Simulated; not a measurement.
# O3VSm, LDA +U: a self-consistent calculation at fixed positions

Program: an electronic-structure code (development build), plane waves with its own PAW datasets. The cell matches entry 4124860 of the Crystallography Open Database, at 0.994 times its volume per atom.

## Input

Lengths are in Å, energies in eV and positions fractional. Keys for the starting density, mixing and convergence are left out.

```yaml
crystal:
  lattice:
    - [3.882363, 0.0, 0.0]
    - [0.0, 3.882363, 0.0]
    - [0.0, 0.0, 3.882363]
  atoms:
    - { symbol: O, position: [0.5, 0.5, 0.0] }
    - { symbol: O, position: [0.0, 0.5, 0.5] }
    - { symbol: O, position: [0.5, 0.0, 0.5] }
    - { symbol: V, position: [0.5, 0.5, 0.5], spin: 1.4 }
    - { symbol: Sm, position: [0.0, 0.0, 0.0], spin: 3.5 }
  symmetry: { detect: false, time_reversal: true }
kpoints:
  mp_grid: { grid: [5, 5, 5], shift: [0.5, 0.5, 0.5] }
magnetization:
  spin_polarized: true
scf:
  occupations: { method: fermi_dirac }
hamiltonian:
  pseudopotentials: { kind: paw }
  xc: lda
  hubbard:
    projectors: all-electron-ortho-atomic
    sites:
      - { species: Sm, l: f, u_eff: 5.37 }
      - { species: V, l: d, u_eff: 5.48 }
      - { species: O, l: p, u_eff: 1.72 }
    double_counting: amf
basis:
  ecutwfc: 420
```

## Result

- Free energy: -12586.8247 eV per cell, -2517.3649 eV per atom (its zero depends on the PAW datasets)
- Energy extrapolated to zero smearing: -12586.7860 eV per cell
- Valence electrons: 47
- k-points at the start of the run: 63
- Spin: collinear
- Total spin moment of the cell: about 0.9 μB

Electrons near each atom are the smooth valence density's integral over a sphere (radii in Å: O 0.95, V 1.40, Sm 1.40). The spheres may overlap, only waves up to 11 Å⁻¹ are summed, and the values aren't ionic charges. The spin moments are the program's own, from other spheres that don't overlap.

| Atom | Electrons | Spin moment, μB |
|---|---|---|
| O 1 | 5.71 | 0.02 |
| O 2 | 5.71 | 0.01 |
| O 3 | 5.70 | 0.02 |
| V 4 | 13.43 | 0.07 |
| Sm 5 | 13.50 | 0.69 |

Long-wave Fourier components of the smooth valence density, as the integral over the cell of the density times exp(-iG·r), in electrons:

| h k l | d, Å | Re | Im |
|---|---|---|---|
| 0 0 1 | 3.882 | -4.13 | 0.00 |
| 0 1 0 | 3.882 | -4.13 | 0.00 |
| 1 0 0 | 3.882 | -4.13 | 0.00 |
| 0 1 1 | 2.745 | 11.4 | 0.00 |
| 0 1 -1 | 2.745 | 11.3 | 0.00 |
| 1 0 1 | 2.745 | 11.4 | 0.00 |
| 1 0 -1 | 2.745 | 11.4 | 0.00 |
| 1 1 0 | 2.745 | 11.3 | 0.00 |
| 1 -1 0 | 2.745 | 11.5 | 0.00 |
| 1 1 1 | 2.241 | 10.1 | 0.00 |
| 1 1 -1 | 2.241 | 10.2 | 0.00 |
| 1 -1 1 | 2.241 | 10.2 | 0.00 |
| 1 -1 -1 | 2.241 | 10.1 | 0.00 |
| 0 0 2 | 1.941 | 19.0 | 0.00 |

This state isn't known to be the ground state. An open f shell has many self-consistent states, and a run often ends in a higher one.
